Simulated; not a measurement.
# GdB2Ru3, a composed functional: a self-consistent calculation at fixed positions

Program: an electronic-structure code (development build), plane waves with its own PAW datasets. The cell is strained, with displaced atoms. It was generated, and needn't be a real material.

## Input

Lengths are in Å, energies in eV and positions fractional. Keys for the starting density, mixing and convergence are left out.

```yaml
crystal:
  lattice:
    - [5.48917, 0.002849, 0.000968]
    - [-2.742118, 4.749984, 0.000252]
    - [0.000533, 0.000468, 3.018262]
  atoms:
    - { symbol: Gd, position: [0.98634, 0.98748, 0.868897] }
    - { symbol: B, position: [0.331034, 0.680706, 0.038786] }
    - { symbol: B, position: [0.677031, 0.361181, 0.030548] }
    - { symbol: Ru, position: [0.4683, 0.988404, 0.531653] }
    - { symbol: Ru, position: [0.461471, 0.462531, 0.539437] }
    - { symbol: Ru, position: [0.986588, 0.470036, 0.58308] }
kpoints:
  mp_grid: { grid: [4, 4, 6], shift: [0.5, 0.0, 0.0] }
magnetization:
  spin_polarized: false
scf:
  occupations: { method: fermi_dirac }
  lower_state_search: "off"
hamiltonian:
  pseudopotentials: { kind: paw }
  xc: { exchange: { b88: 0.33, slater: 0.67 }, correlation: lyp }
basis:
  ecutwfc: 420
```

## Result

- Free energy: -26744.5391 eV per cell, -4457.4232 eV per atom (its zero depends on the PAW datasets)
- Energy extrapolated to zero smearing: -26744.1454 eV per cell
- Valence electrons: 72
- k-points at the start of the run: 48
- Spin: not polarised

Electrons near each atom are the smooth valence density's integral over a sphere (radii in Å: Gd 1.40, B 1.15, Ru 1.40). The spheres may overlap, only waves up to 11 Å⁻¹ are summed, and the values aren't ionic charges.

| Atom | Electrons |
|---|---|
| Gd 1 | 16.09 |
| B 2 | 3.18 |
| B 3 | 3.20 |
| Ru 4 | 15.53 |
| Ru 5 | 15.55 |
| Ru 6 | 15.61 |

Long-wave Fourier components of the smooth valence density, as its integral over the cell times exp(-iG·r), in electrons:

| h k l | d, Å | Re | Im |
|---|---|---|---|
| 1 0 0 | 4.755 | -0.32 | -3.32 |
| 0 1 0 | 4.751 | -0.64 | -3.08 |
| 1 -1 0 | 4.751 | -0.81 | -0.34 |
| 0 0 1 | 3.018 | -17.4 | 16.4 |
| 1 1 0 | 2.745 | 2.58 | 0.40 |
| 2 -1 0 | 2.745 | 2.83 | 1.88 |
| 1 -2 0 | 2.742 | 2.84 | -1.06 |
| 1 0 1 | 2.549 | 13.5 | 10.8 |
| 0 1 1 | 2.548 | 12.3 | 5.67 |
| 1 -1 1 | 2.548 | 11.9 | 3.35 |
| 1 0 -1 | 2.548 | 13.7 | -3.91 |
| 1 -1 -1 | 2.547 | 12.4 | -3.04 |
| 0 1 -1 | 2.547 | 10.9 | 0.72 |
| 2 0 0 | 2.378 | 27.9 | 9.04 |

This state isn't known to be the ground state.
